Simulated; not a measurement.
# TeCu3S3I, r2SCAN with spin-orbit coupling: a self-consistent calculation at fixed positions

Program: an electronic-structure code (development build), plane waves with its own PAW datasets. The cell is a crystal's, with a point defect. It was generated, and needn't be a real material.

## Input

Lengths are in Å, energies in eV and positions fractional. Keys for the starting density, mixing and convergence are left out.

```yaml
crystal:
  lattice:
    - [3.699418, 2.127461, 3.47932]
    - [-3.686779, 2.116768, 3.472455]
    - [-0.00294, -4.249707, 3.479245]
  atoms:
    - { symbol: Te, position: [0.23194, 0.248186, 0.251345] }
    - { symbol: Cu, position: [0.599336, 0.541392, 0.556014] }
    - { symbol: S, position: [0.981394, 0.442074, 0.939392] }
    - { symbol: S, position: [0.9564, 0.979731, 0.497736] }
    - { symbol: S, position: [0.450493, 0.982451, 0.984393] }
    - { symbol: I, position: [0.754158, 0.194802, 0.766901] }
    - { symbol: Cu, position: [0.764093, 0.77388, 0.190486] }
    - { symbol: Cu, position: [0.22045, 0.808945, 0.720336] }
kpoints:
  mp_grid: { grid: [4, 4, 4], shift: [0.0, 0.5, 0.5] }
magnetization:
  noncollinear: true
  spin_orbit: true
scf:
  occupations: { method: fermi_dirac }
hamiltonian:
  pseudopotentials: { kind: paw_fr }
  xc: r2scan
basis:
  ecutwfc: 500
```

## Result

- Free energy: -37094.8168 eV per cell, -4636.8521 eV per atom (its zero depends on the PAW datasets)
- Energy extrapolated to zero smearing: -37094.7518 eV per cell
- Valence electrons: 108
- k-points at the start of the run: 32
- Spin: spinor wavefunctions, with every site's spin moment under 0.01 μB

Electrons near each atom are the smooth valence density's integral over a sphere (radii in Å: Te 1.40, Cu 1.40, S 1.32, I 1.40). The spheres may overlap, only waves up to 11 Å⁻¹ are summed, and the values aren't ionic charges.

| Atom | Electrons |
|---|---|
| Te 1 | 14.22 |
| Cu 2 | 18.63 |
| S 3 | 5.57 |
| S 4 | 5.88 |
| S 5 | 5.68 |
| I 6 | 15.74 |
| Cu 7 | 18.43 |
| Cu 8 | 18.70 |

Long-wave Fourier components of the smooth valence density, as its integral over the cell times exp(-iG·r), in electrons:

| h k l | d, Å | Re | Im |
|---|---|---|---|
| 1 0 0 | 5.457 | -2.91 | 11.7 |
| 0 0 1 | 5.440 | -7.58 | 9.76 |
| 0 1 0 | 5.439 | 1.82 | 10.9 |
| 1 0 1 | 4.043 | 12.5 | -3.29 |
| 0 1 1 | 4.040 | 10.8 | -2.19 |
| 1 1 0 | 4.034 | 7.43 | -11.1 |
| 1 -1 0 | 3.693 | 13.7 | -6.92 |
| 1 0 -1 | 3.687 | 4.39 | 2.50 |
| 0 1 -1 | 3.678 | 12.4 | -4.24 |
| 1 1 1 | 3.477 | -18.6 | 61.4 |
| 1 -1 -1 | 3.058 | -21.4 | 48.0 |
| 1 -1 1 | 3.053 | -6.57 | -34.4 |
| 1 1 -1 | 3.046 | -28.6 | -38.9 |
| 2 0 0 | 2.728 | -34.1 | -14.3 |

This state isn't known to be the ground state.
